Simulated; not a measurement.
# GdPd2Al3, PBE: a self-consistent calculation at fixed positions

Program: an electronic-structure code (development build), plane waves with its own PAW datasets. The cell is strained, with displaced atoms. It was generated, and needn't be a real material.

## Input

Lengths are in Å, energies in eV and positions fractional. Keys for the starting density, mixing and convergence are left out.

```yaml
crystal:
  lattice:
    - [5.463152, -0.04542, 0.073413]
    - [-2.770911, 4.703116, -0.015612]
    - [0.057099, 0.018945, 4.334989]
  atoms:
    - { symbol: Gd, position: [0.013649, 0.953984, 0.00997] }
    - { symbol: Pd, position: [0.359351, 0.703663, 0.036449] }
    - { symbol: Pd, position: [0.674189, 0.311586, 0.897062] }
    - { symbol: Al, position: [0.494181, 0.0, 0.436899] }
    - { symbol: Al, position: [0.496492, 0.527098, 0.477436] }
    - { symbol: Al, position: [0.009188, 0.493091, 0.480012] }
kpoints:
  mp_grid: { grid: [4, 4, 4], shift: [0.5, 0.0, 0.0] }
magnetization:
  spin_polarized: false
scf:
  occupations: { method: fermi_dirac }
hamiltonian:
  pseudopotentials: { kind: paw }
  xc: pbe
basis:
  ecutwfc: 420
```

## Result

- Free energy: -24886.9598 eV per cell, -4147.8266 eV per atom (its zero depends on the PAW datasets)
- Energy extrapolated to zero smearing: -24886.4974 eV per cell
- Valence electrons: 63
- k-points at the start of the run: 32
- Spin: not polarised

Electrons near each atom are the smooth valence density's integral over a sphere (radii in Å: Gd 1.40, Pd 1.40, Al 1.40). The spheres may overlap, only waves up to 11 Å⁻¹ are summed, and the values aren't ionic charges.

| Atom | Electrons |
|---|---|
| Gd 1 | 15.83 |
| Pd 2 | 17.58 |
| Pd 3 | 17.45 |
| Al 4 | 2.54 |
| Al 5 | 2.24 |
| Al 6 | 2.36 |

Long-wave Fourier components of the smooth valence density, as its integral over the cell times exp(-iG·r), in electrons:

| h k l | d, Å | Re | Im |
|---|---|---|---|
| 1 -1 0 | 4.752 | -6.69 | -3.71 |
| 1 0 0 | 4.683 | -3.95 | 0.35 |
| 0 1 0 | 4.680 | 1.94 | 4.67 |
| 0 0 1 | 4.334 | 35.1 | 3.69 |
| 1 -1 1 | 3.232 | 5.74 | -5.45 |
| 1 0 1 | 3.225 | -9.32 | -3.42 |
| 0 1 1 | 3.194 | 14.0 | 2.69 |
| 1 -1 -1 | 3.173 | -9.78 | 1.86 |
| 0 1 -1 | 3.165 | -5.63 | 8.13 |
| 1 0 -1 | 3.138 | 8.30 | 0.62 |
| 2 -1 0 | 2.731 | 29.5 | -7.77 |
| 1 -2 0 | 2.729 | 27.7 | -6.29 |
| 1 1 0 | 2.689 | 29.3 | -1.29 |
| 2 -2 0 | 2.376 | 1.31 | -5.08 |

This state isn't known to be the ground state.
